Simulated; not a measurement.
# Ba2ZnB2, PBE: a self-consistent calculation at fixed positions

Program: an electronic-structure code (development build), plane waves with its own PAW datasets. The cell is a known structure type with other elements put in, then strained and with its atoms displaced. It was generated, and needn't be a real material.

## Input

Lengths are in Å, energies in eV and positions fractional. Keys for the starting density, mixing and convergence are left out.

```yaml
crystal:
  lattice:
    - [0.018348, 4.170955, -0.017676]
    - [4.168356, 0.018348, 0.027107]
    - [2.050736, 2.122441, -6.52111]
  atoms:
    - { symbol: Ba, position: [0.320268, 0.31943, 0.325365] }
    - { symbol: Ba, position: [0.673941, 0.668742, 0.693264] }
    - { symbol: Zn, position: [0.98213, 0.999589, 0.994622] }
    - { symbol: B, position: [0.135938, 0.148644, 0.709503] }
    - { symbol: B, position: [0.843335, 0.87868, 0.271704] }
kpoints:
  mp_grid: { grid: [5, 5, 3], shift: [0.0, 0.0, 0.5] }
magnetization:
  spin_polarized: false
scf:
  occupations: { method: fermi_dirac }
  lower_state_search: "off"
hamiltonian:
  pseudopotentials: { kind: paw }
  xc: pbe
basis:
  ecutwfc: 420
```

## Result

- Free energy: -15525.1458 eV per cell, -3105.0292 eV per atom (its zero depends on the PAW datasets)
- Energy extrapolated to zero smearing: -15525.0492 eV per cell
- Valence electrons: 38
- k-points at the start of the run: 38
- Spin: not polarised

Electrons near each atom are the smooth valence density's integral over a sphere (radii in Å: Ba 1.40, Zn 1.40, B 1.15). The spheres may overlap, only waves up to 11 Å⁻¹ are summed, and the values aren't ionic charges.

| Atom | Electrons |
|---|---|
| Ba 1 | 7.52 |
| Ba 2 | 7.47 |
| Zn 3 | 11.89 |
| B 4 | 2.76 |
| B 5 | 2.74 |

Long-wave Fourier components of the smooth valence density, as its integral over the cell times exp(-iG·r), in electrons:

| h k l | d, Å | Re | Im |
|---|---|---|---|
| 0 0 1 | 6.525 | 3.76 | 0.67 |
| 0 1 0 | 3.986 | 7.59 | -0.41 |
| 1 0 1 | 3.983 | 5.54 | 2.03 |
| 1 0 0 | 3.963 | 7.42 | 1.14 |
| 0 1 1 | 3.955 | 5.54 | 0.44 |
| 0 0 2 | 3.263 | 0.38 | 0.82 |
| 0 1 -1 | 3.029 | 12.9 | 0.75 |
| 1 0 2 | 3.024 | 12.5 | 0.42 |
| 1 0 -1 | 2.998 | 12.7 | 1.15 |
| 0 1 2 | 2.990 | 12.4 | 0.01 |
| 1 1 1 | 2.961 | 17.5 | 1.33 |
| 1 -1 0 | 2.935 | 17.5 | 1.23 |
| 1 1 0 | 2.700 | 4.03 | 0.73 |
| 1 1 2 | 2.693 | 6.10 | 1.46 |

This state isn't known to be the ground state.
